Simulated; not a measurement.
# Au2Yb2Sb2, LDA +U with spin-orbit coupling: a self-consistent calculation at fixed positions

Program: an electronic-structure code (development build), plane waves with its own PAW datasets. The cell is strained, with displaced atoms. It was generated, and needn't be a real material.

## Input

Lengths are in Å, energies in eV and positions fractional. Keys for the starting density, mixing and convergence are left out.

```yaml
crystal:
  lattice:
    - [4.732411, -0.000107, -0.00028]
    - [-2.366298, 4.098359, 0.000319]
    - [-0.000466, 0.000345, 7.884901]
  atoms:
    - { symbol: Au, position: [0.294996, 0.64329, 0.040013] }
    - { symbol: Au, position: [0.662916, 0.368929, 0.544308] }
    - { symbol: Yb, position: [0.012288, 0.000685, 0.251871] }
    - { symbol: Yb, position: [0.044356, 0.046469, 0.745538] }
    - { symbol: Sb, position: [0.318808, 0.691035, 0.459512] }
    - { symbol: Sb, position: [0.677157, 0.337111, 0.986309] }
kpoints:
  mp_grid: { grid: [5, 5, 3], shift: [0.0, 0.0, 0.5] }
magnetization:
  noncollinear: true
  spin_orbit: true
scf:
  occupations: { method: fermi_dirac, width: 0.1224 }
hamiltonian:
  pseudopotentials: { kind: paw_fr }
  xc: lda
  hubbard:
    projectors: all-electron-ortho-atomic
    sites: [{ species: Yb, l: f, u_eff: 6.89 }]
    double_counting: amf
basis:
  ecutwfc: 420
```

## Result

- Free energy: -65634.6153 eV per cell, -10939.1026 eV per atom (its zero depends on the PAW datasets)
- Energy extrapolated to zero smearing: -65634.4409 eV per cell
- Valence electrons: 116
- k-points at the start of the run: 38
- Spin: spinor wavefunctions, with every site's spin moment under 0.01 μB

Electrons near each atom are the smooth valence density's integral over a sphere (radii in Å: Au 1.40, Yb 1.40, Sb 1.40). The spheres may overlap, only waves up to 11 Å⁻¹ are summed, and the values aren't ionic charges.

| Atom | Electrons |
|---|---|
| Au 1 | 17.92 |
| Au 2 | 17.87 |
| Yb 3 | 21.94 |
| Yb 4 | 21.91 |
| Sb 5 | 13.20 |
| Sb 6 | 13.22 |

Eigenvalues of the Hubbard occupation matrices (spin and orbital together):

- Yb 3 4f: 0.80 0.80 1.00 1.00 1.00 1.00 1.00 1.00 1.00 1.00 1.00 1.00 1.00 1.00
- Yb 4 4f: 0.80 0.80 1.00 1.00 1.00 1.00 1.00 1.00 1.00 1.00 1.00 1.00 1.00 1.00

Long-wave Fourier components of the smooth valence density, as the integral over the cell of the density times exp(-iG·r), in electrons:

| h k l | d, Å | Re | Im |
|---|---|---|---|
| 0 0 1 | 7.885 | -0.38 | -1.82 |
| 1 -1 0 | 4.098 | 12.0 | -4.69 |
| 0 1 0 | 4.098 | 8.61 | -4.00 |
| 1 0 0 | 4.098 | 16.1 | -8.39 |
| 0 0 2 | 3.942 | 7.04 | -7.90 |
| 1 -1 -1 | 3.637 | -10.7 | 5.20 |
| 0 1 1 | 3.637 | 12.0 | 1.24 |
| 1 0 -1 | 3.636 | 8.06 | -4.41 |
| 1 0 1 | 3.636 | -3.93 | -6.39 |
| 1 -1 1 | 3.636 | 4.03 | 9.80 |
| 0 1 -1 | 3.636 | -15.4 | 2.74 |
| 1 -1 -2 | 2.841 | -46.4 | -2.40 |
| 0 1 2 | 2.841 | -53.4 | 9.68 |
| 1 0 -2 | 2.841 | -47.4 | 3.38 |

A later search on this cell and these settings reached a state 348 meV per atom lower, so the state above isn't the ground state.
